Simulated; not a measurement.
# Ba2Ge2, LDA: a self-consistent calculation at fixed positions

Program: an electronic-structure code (development build), plane waves with its own PAW datasets. The cell is disordered. It was generated, and needn't be a real material.

## Input

Lengths are in Å, energies in eV and positions fractional. Keys for the starting density, mixing and convergence are left out.

```yaml
crystal:
  lattice:
    - [5.28415, -0.374772, -0.189727]
    - [0.239344, 5.043135, 0.016015]
    - [-0.170623, -0.000732, 4.986178]
  atoms:
    - { symbol: Ba, position: [0.659762, 0.371754, 0.261893] }
    - { symbol: Ba, position: [0.137492, 0.557596, 0.787986] }
    - { symbol: Ge, position: [0.624247, 0.933684, 0.779694] }
    - { symbol: Ge, position: [0.316126, 0.873998, 0.302571] }
kpoints:
  mp_grid: { grid: [4, 4, 4], shift: [0.0, 0.5, 0.0] }
magnetization:
  spin_polarized: false
scf:
  occupations: { method: fermi_dirac }
  lower_state_search: "off"
hamiltonian:
  pseudopotentials: { kind: paw }
  xc: lda
basis:
  ecutwfc: 420
```

## Result

- Free energy: -19991.9225 eV per cell, -4997.9806 eV per atom (its zero depends on the PAW datasets)
- Energy extrapolated to zero smearing: -19991.9043 eV per cell
- Valence electrons: 48
- k-points at the start of the run: 32
- Spin: not polarised

Electrons near each atom are the smooth valence density's integral over a sphere (radii in Å: Ba 1.40, Ge 1.40). The spheres may overlap, only waves up to 11 Å⁻¹ are summed, and the values aren't ionic charges.

| Atom | Electrons |
|---|---|
| Ba 1 | 7.43 |
| Ba 2 | 7.43 |
| Ge 3 | 12.74 |
| Ge 4 | 12.82 |

Long-wave Fourier components of the smooth valence density, as its integral over the cell times exp(-iG·r), in electrons:

| h k l | d, Å | Re | Im |
|---|---|---|---|
| 1 0 0 | 5.286 | -12.9 | -2.04 |
| 0 1 0 | 5.047 | 9.02 | 11.1 |
| 0 0 1 | 4.977 | -0.62 | 0.26 |
| 1 0 -1 | 3.757 | 10.4 | 1.37 |
| 1 -1 0 | 3.694 | -19.2 | 3.89 |
| 1 1 0 | 3.609 | -3.02 | -2.72 |
| 0 1 -1 | 3.544 | 0.42 | -2.52 |
| 0 1 1 | 3.543 | -3.12 | 0.46 |
| 1 0 1 | 3.504 | -8.78 | 5.21 |
| 1 -1 -1 | 3.038 | 18.8 | 0.46 |
| 1 1 -1 | 2.990 | 12.2 | 20.9 |
| 1 -1 1 | 2.900 | -14.8 | 6.34 |
| 1 1 1 | 2.857 | -18.1 | -11.8 |
| 2 0 0 | 2.643 | -7.54 | -7.32 |

This state isn't known to be the ground state.
